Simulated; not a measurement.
# Sm3O7S, r2SCAN: a self-consistent calculation at fixed positions

Program: an electronic-structure code (development build), plane waves with its own PAW datasets. The cell is a known structure type with other elements put in, at an estimated volume. It was generated, and needn't be a real material.

## Input

Lengths are in Å, energies in eV and positions fractional. Keys for the starting density, mixing and convergence are left out.

```yaml
crystal:
  lattice:
    - [4.333883, 2.502171, 2.472163]
    - [-4.333883, 2.502171, 2.472163]
    - [0.0, -5.004343, 2.472163]
  atoms:
    - { symbol: Sm, position: [0.97321, 0.58285, 0.58284] }
    - { symbol: Sm, position: [0.58284, 0.97321, 0.58285] }
    - { symbol: Sm, position: [0.58285, 0.58284, 0.97321] }
    - { symbol: O, position: [0.2914, 0.2915, 0.9723] }
    - { symbol: O, position: [0.9723, 0.2914, 0.2915] }
    - { symbol: O, position: [0.2915, 0.9723, 0.2914] }
    - { symbol: O, position: [0.8888, 0.8887, 0.8888] }
    - { symbol: O, position: [0.3567, 0.7345, 0.7344] }
    - { symbol: O, position: [0.7344, 0.3567, 0.7345] }
    - { symbol: O, position: [0.7345, 0.7344, 0.3567] }
    - { symbol: S, position: [0.1231, 0.123, 0.1231] }
kpoints:
  mp_grid: { grid: [4, 4, 4], shift: [0.5, 0.5, 0.5] }
magnetization:
  spin_polarized: false
scf:
  occupations: { method: gaussian, width: 0.0336 }
  lower_state_search: standard
hamiltonian:
  pseudopotentials: { kind: paw }
  xc: r2scan
basis:
  ecutwfc: 500
```

## Result

- Free energy: -29651.3513 eV per cell, -2695.5774 eV per atom (its zero depends on the PAW datasets)
- Energy extrapolated to zero smearing: -29651.3442 eV per cell
- Valence electrons: 96
- k-points at the start of the run: 32
- Spin: not polarised

Electrons near each atom are the smooth valence density's integral over a sphere (radii in Å: Sm 1.40, O 0.95, S 1.32). The spheres may overlap, only waves up to 11 Å⁻¹ are summed, and the values aren't ionic charges.

| Atom | Electrons |
|---|---|
| Sm 1 | 14.36 |
| Sm 2 | 14.36 |
| Sm 3 | 14.35 |
| O 4 | 5.80 |
| O 5 | 5.80 |
| O 6 | 5.80 |
| O 7 | 5.78 |
| O 8 | 5.89 |
| O 9 | 5.89 |
| O 10 | 5.89 |
| S 11 | 7.02 |

Long-wave Fourier components of the smooth valence density, as its integral over the cell times exp(-iG·r), in electrons:

| h k l | d, Å | Re | Im |
|---|---|---|---|
| 0 0 1 | 5.276 | -4.24 | 12.4 |
| 0 1 0 | 5.276 | -4.24 | 12.4 |
| 1 0 0 | 5.276 | -4.23 | 12.4 |
| 0 1 -1 | 4.334 | 1.11 | 0.01 |
| 1 0 -1 | 4.334 | 1.11 | 0.01 |
| 1 -1 0 | 4.334 | 1.11 | -0.01 |
| 1 1 -1 | 3.349 | 31.2 | -10.7 |
| 1 -1 1 | 3.349 | 31.2 | -10.7 |
| 1 -1 -1 | 3.349 | 31.2 | 10.7 |
| 1 1 0 | 3.325 | -13.8 | -13.0 |
| 0 1 1 | 3.325 | -13.7 | -13.0 |
| 1 0 1 | 3.325 | -13.7 | -13.0 |
| 0 1 -2 | 2.650 | -4.14 | 3.61 |
| 1 0 -2 | 2.650 | -4.12 | 3.59 |

This state isn't known to be the ground state.
